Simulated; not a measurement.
# C3OI2H6, PBE: a self-consistent calculation at fixed positions

Program: an electronic-structure code (development build), plane waves with its own PAW datasets. The system is an isolated atom, molecule or cluster in a periodic box.

## Input

Lengths are in Å, energies in eV and positions fractional. Keys for the starting density, mixing and convergence are left out.

```yaml
crystal:
  lattice:
    - [15.987819, 0.0, 0.0]
    - [0.0, 14.874844, 0.0]
    - [0.0, 0.0, 14.398118]
  atoms:
    - { symbol: C, position: [0.430823816, 0.566538936, 0.533644254] }
    - { symbol: O, position: [0.430899152, 0.513398849, 0.45335757] }
    - { symbol: C, position: [0.493753034, 0.445529132, 0.47060002] }
    - { symbol: C, position: [0.577738345, 0.4722881, 0.447359311] }
    - { symbol: I, position: [0.335990814, 0.526644301, 0.626912336] }
    - { symbol: H, position: [0.487978565, 0.566707407, 0.569943159] }
    - { symbol: H, position: [0.420495018, 0.638869458, 0.510199789] }
    - { symbol: H, position: [0.489408371, 0.419840356, 0.540486446] }
    - { symbol: H, position: [0.47503364, 0.387784861, 0.421858028] }
    - { symbol: H, position: [0.579599631, 0.495422303, 0.373087664] }
    - { symbol: I, position: [0.664009186, 0.361130542, 0.464727359] }
    - { symbol: H, position: [0.597516565, 0.522326721, 0.495987493] }
kpoints:
  mp_grid: { grid: [1, 1, 1], shift: [0.0, 0.0, 0.0] }
magnetization:
  spin_polarized: false
scf:
  occupations: { method: fixed }
  lower_state_search: "off"
hamiltonian:
  pseudopotentials: { kind: paw }
  xc: pbe
basis:
  ecutwfc: 420
```

## Result

- Free energy: -16440.1332 eV per cell, -1370.0111 eV per atom (its zero depends on the PAW datasets)
- Valence electrons: 58
- k-points at the start of the run: 1
- Spin: not polarised

Electrons near each atom are the smooth valence density's integral over a sphere (radii in Å: C 1.06, O 0.95, I 1.40, H 0.66). The spheres may overlap, only waves up to 11 Å⁻¹ are summed, and the values aren't ionic charges.

| Atom | Electrons |
|---|---|
| C 1 | 4.62 |
| O 2 | 5.93 |
| C 3 | 4.84 |
| C 4 | 4.51 |
| I 5 | 15.17 |
| H 6 | 0.94 |
| H 7 | 0.82 |
| H 8 | 0.90 |
| H 9 | 0.82 |
| H 10 | 0.83 |
| I 11 | 15.11 |
| H 12 | 0.91 |

Long-wave Fourier components of the smooth valence density, as its integral over the cell times exp(-iG·r), in electrons:

| h k l | d, Å | Re | Im |
|---|---|---|---|
| 1 0 0 | 15.988 | -38.8 | -2.27 |
| 0 1 0 | 14.875 | -49.1 | -9.76 |
| 0 0 1 | 14.398 | -50.0 | 4.88 |
| 1 1 0 | 10.890 | 47.9 | 11.7 |
| 1 -1 0 | 10.890 | 19.2 | 1.63 |
| 1 0 1 | 10.699 | 47.6 | -2.74 |
| 1 0 -1 | 10.699 | 20.5 | -0.39 |
| 0 1 1 | 10.345 | 36.1 | 4.10 |
| 0 1 -1 | 10.345 | 47.4 | 15.8 |
| 1 1 1 | 8.686 | -50.8 | -6.77 |
| 1 1 -1 | 8.686 | -33.5 | -8.97 |
| 1 -1 1 | 8.686 | -31.5 | 4.67 |
| 1 -1 -1 | 8.686 | -1.01 | 0.04 |
| 2 0 0 | 7.994 | 0.98 | 4.20 |

This state isn't known to be the ground state.
